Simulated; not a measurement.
# Mg3Sn2K2, r2SCAN: a self-consistent calculation at fixed positions

Program: an electronic-structure code (development build), plane waves with its own PAW datasets. The cell is a known structure type with other elements put in, at an estimated volume. It was generated, and needn't be a real material.

## Input

Lengths are in Å, energies in eV and positions fractional. Keys for the starting density, mixing and convergence are left out.

```yaml
crystal:
  lattice:
    - [3.158144, 1.823356, 5.02658]
    - [-3.158144, 1.823356, 5.02658]
    - [0.0, -3.646712, 5.02658]
  atoms:
    - { symbol: Mg, position: [0.0, 0.0, 0.5] }
    - { symbol: Mg, position: [0.5, 0.0, 0.0] }
    - { symbol: Mg, position: [0.0, 0.5, 0.0] }
    - { symbol: Sn, position: [0.24013, 0.24013, 0.24013] }
    - { symbol: Sn, position: [0.75987, 0.75987, 0.75987] }
    - { symbol: K, position: [0.0, 0.0, 0.0] }
    - { symbol: K, position: [0.5, 0.5, 0.5] }
kpoints:
  mp_grid: { grid: [4, 4, 4], shift: [0.5, 0.5, 0.5] }
magnetization:
  spin_polarized: false
scf:
  occupations: { method: fermi_dirac }
  lower_state_search: "off"
hamiltonian:
  pseudopotentials: { kind: paw }
  xc: r2scan
basis:
  ecutwfc: 500
```

## Result

- Free energy: -20929.9049 eV per cell, -2989.9864 eV per atom (its zero depends on the PAW datasets)
- Energy extrapolated to zero smearing: -20929.9046 eV per cell
- Valence electrons: 76
- k-points at the start of the run: 10
- Spin: not polarised

Electrons near each atom are the smooth valence density's integral over a sphere (radii in Å: Mg 1.40, Sn 1.40, K 1.40). The spheres may overlap, only waves up to 11 Å⁻¹ are summed, and the values aren't ionic charges.

| Atom | Electrons |
|---|---|
| Mg 1 | 9.95 |
| Mg 2 | 9.95 |
| Mg 3 | 9.95 |
| Sn 4 | 13.00 |
| Sn 5 | 13.00 |
| K 6 | 7.94 |
| K 7 | 7.91 |

Long-wave Fourier components of the smooth valence density, as its integral over the cell times exp(-iG·r), in electrons:

| h k l | d, Å | Re | Im |
|---|---|---|---|
| 0 0 1 | 5.142 | 10.0 | 0.00 |
| 0 1 0 | 5.142 | 10.0 | 0.00 |
| 1 0 0 | 5.142 | 10.0 | 0.00 |
| 1 1 1 | 5.027 | -29.8 | 0.00 |
| 0 1 1 | 4.428 | -16.7 | 0.00 |
| 1 0 1 | 4.428 | -16.7 | 0.00 |
| 1 1 0 | 4.428 | -16.7 | 0.00 |
| 0 1 -1 | 3.158 | 20.5 | 0.00 |
| 1 -1 0 | 3.158 | 20.5 | 0.00 |
| 1 0 -1 | 3.158 | 20.5 | 0.00 |
| 1 1 2 | 3.104 | 19.5 | 0.00 |
| 1 2 1 | 3.104 | 19.5 | 0.00 |
| 2 1 1 | 3.104 | 19.5 | 0.00 |
| 1 1 -1 | 2.691 | -19.0 | 0.00 |

This state isn't known to be the ground state.
